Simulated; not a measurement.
# SnCoS4Cu, PBE +U: a self-consistent calculation at fixed positions

Program: an electronic-structure code (development build), plane waves with its own PAW datasets. The cell is a crystal's, with a point defect. It was generated, and needn't be a real material.

## Input

Lengths are in Å, energies in eV and positions fractional. Keys for the starting density, mixing and convergence are left out.

```yaml
crystal:
  lattice:
    - [0.03083, 5.432126, 0.145206]
    - [5.338771, 0.03083, 0.001064]
    - [2.683736, 2.586302, -5.321522]
  atoms:
    - { symbol: Sn, position: [0.495709, 0.501978, 0.993868] }
    - { symbol: Co, position: [0.99805, 0.009489, 0.001912], spin: 3.0 }
    - { symbol: S, position: [0.373997, 0.395604, 0.7196] }
    - { symbol: S, position: [0.638682, 0.118833, 0.259795] }
    - { symbol: S, position: [0.884984, 0.887516, 0.739663] }
    - { symbol: S, position: [0.121557, 0.625206, 0.266662] }
    - { symbol: Cu, position: [0.251831, 0.734254, 0.511766], spin: 1.0 }
kpoints:
  mp_grid: { grid: [4, 4, 4], shift: [0.0, 0.0, 0.0] }
magnetization:
  spin_polarized: true
scf:
  occupations: { method: tetrahedron }
hamiltonian:
  pseudopotentials: { kind: paw }
  xc: pbe
  hubbard:
    sites:
      - { species: Co, l: d, u_eff: 2.58 }
      - { species: Cu, l: d, u_eff: 5.49 }
    projectors: all-electron-ortho-atomic
total_charge: 2
basis:
  ecutwfc: 420
```

## Result

- Free energy: -21394.2767 eV per cell, -3056.3252 eV per atom (its zero depends on the PAW datasets)
- Valence electrons: 72
- k-points at the start of the run: 36
- Spin: collinear
- Total spin moment of the cell: about 0.6 μB

Electrons near each atom are the smooth valence density's integral over a sphere (radii in Å: Sn 1.40, Co 1.39, S 1.32, Cu 1.40). The spheres may overlap, only waves up to 11 Å⁻¹ are summed, and the values aren't ionic charges. The spin moments are the program's own, from other spheres that don't overlap.

| Atom | Electrons | Spin moment, μB |
|---|---|---|
| Sn 1 | 12.23 | 0.01 |
| Co 2 | 16.19 | 2.26 |
| S 3 | 5.31 | -0.19 |
| S 4 | 5.10 | -0.25 |
| S 5 | 5.07 | -0.29 |
| S 6 | 5.13 | -0.23 |
| Cu 7 | 18.81 | -0.25 |

Long-wave Fourier components of the smooth valence density, as its integral over the cell times exp(-iG·r), in electrons:

| h k l | d, Å | Re | Im |
|---|---|---|---|
| 0 0 1 | 5.389 | 7.28 | 1.46 |
| 1 0 0 | 4.954 | 4.26 | -16.9 |
| 0 1 1 | 4.784 | 4.80 | -18.2 |
| 0 1 0 | 4.784 | 2.20 | 16.3 |
| 1 0 1 | 4.745 | 6.12 | 16.4 |
| 1 1 1 | 3.827 | 7.32 | -1.16 |
| 1 -1 0 | 3.784 | 7.34 | 4.01 |
| 1 1 0 | 3.178 | 36.8 | 12.0 |
| 1 -1 -1 | 3.153 | 35.8 | -10.5 |
| 1 0 -1 | 3.072 | 3.22 | 15.4 |
| 1 1 2 | 3.066 | 35.0 | -11.5 |
| 1 -1 1 | 3.044 | 34.6 | 8.94 |
| 0 1 2 | 2.981 | 4.42 | 13.0 |
| 0 1 -1 | 2.980 | 7.26 | -14.1 |

This state isn't known to be the ground state.
